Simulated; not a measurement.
# Er3In3Rh3, PBE: a self-consistent calculation at fixed positions

Program: an electronic-structure code (development build), plane waves with its own PAW datasets. The cell matches entry 1534758 of the Crystallography Open Database, at 1.045 times its volume per atom.

## Input

Lengths are in Å, energies in eV and positions fractional. Keys for the starting density, mixing and convergence are left out.

```yaml
crystal:
  lattice:
    - [7.575503, 0.0, 0.0]
    - [-3.787752, 6.560579, 0.0]
    - [0.0, 0.0, 3.896945]
  atoms:
    - { symbol: Er, position: [0.59458, 0.0, 0.5] }
    - { symbol: Er, position: [0.40542, 0.40542, 0.5] }
    - { symbol: Er, position: [0.0, 0.59458, 0.5] }
    - { symbol: In, position: [0.25803, 0.0, 0.0] }
    - { symbol: In, position: [0.74197, 0.74197, 0.0] }
    - { symbol: In, position: [0.0, 0.25803, 0.0] }
    - { symbol: Rh, position: [0.3333, 0.6667, 0.0] }
    - { symbol: Rh, position: [0.6667, 0.3333, 0.0] }
    - { symbol: Rh, position: [0.0, 0.0, 0.5] }
kpoints:
  mp_grid: { grid: [3, 3, 5], shift: [0.0, 0.0, 0.5] }
magnetization:
  spin_polarized: false
scf:
  occupations: { method: fermi_dirac }
  lower_state_search: "off"
hamiltonian:
  pseudopotentials: { kind: paw }
  xc: pbe
basis:
  ecutwfc: 420
```

## Result

- Free energy: -72266.3764 eV per cell, -8029.5974 eV per atom (its zero depends on the PAW datasets)
- Energy extrapolated to zero smearing: -72265.5141 eV per cell
- Valence electrons: 156
- k-points at the start of the run: 12
- Spin: not polarised

Electrons near each atom are the smooth valence density's integral over a sphere (radii in Å: Er 1.40, In 1.40, Rh 1.40). The spheres may overlap, only waves up to 11 Å⁻¹ are summed, and the values aren't ionic charges.

| Atom | Electrons |
|---|---|
| Er 1 | 20.01 |
| Er 2 | 20.01 |
| Er 3 | 20.01 |
| In 4 | 11.59 |
| In 5 | 11.59 |
| In 6 | 11.59 |
| Rh 7 | 16.23 |
| Rh 8 | 16.23 |
| Rh 9 | 16.33 |

Long-wave Fourier components of the smooth valence density, as its integral over the cell times exp(-iG·r), in electrons:

| h k l | d, Å | Re | Im |
|---|---|---|---|
| 0 1 0 | 6.561 | -2.77 | 0.00 |
| 1 0 0 | 6.561 | -2.77 | 0.00 |
| 1 -1 0 | 6.561 | -2.79 | 0.00 |
| 0 0 1 | 3.897 | -9.91 | 0.00 |
| 1 1 0 | 3.788 | 6.88 | 15.0 |
| 1 -2 0 | 3.788 | 6.88 | 15.0 |
| 2 -1 0 | 3.788 | 6.88 | -15.0 |
| 0 1 1 | 3.350 | -5.82 | 0.00 |
| 0 1 -1 | 3.350 | -5.82 | 0.00 |
| 1 0 1 | 3.350 | -5.82 | 0.00 |
| 1 0 -1 | 3.350 | -5.82 | 0.00 |
| 1 -1 1 | 3.350 | -5.83 | 0.00 |
| 1 -1 -1 | 3.350 | -5.83 | 0.00 |
| 0 2 0 | 3.280 | 18.7 | 0.00 |

This state isn't known to be the ground state.
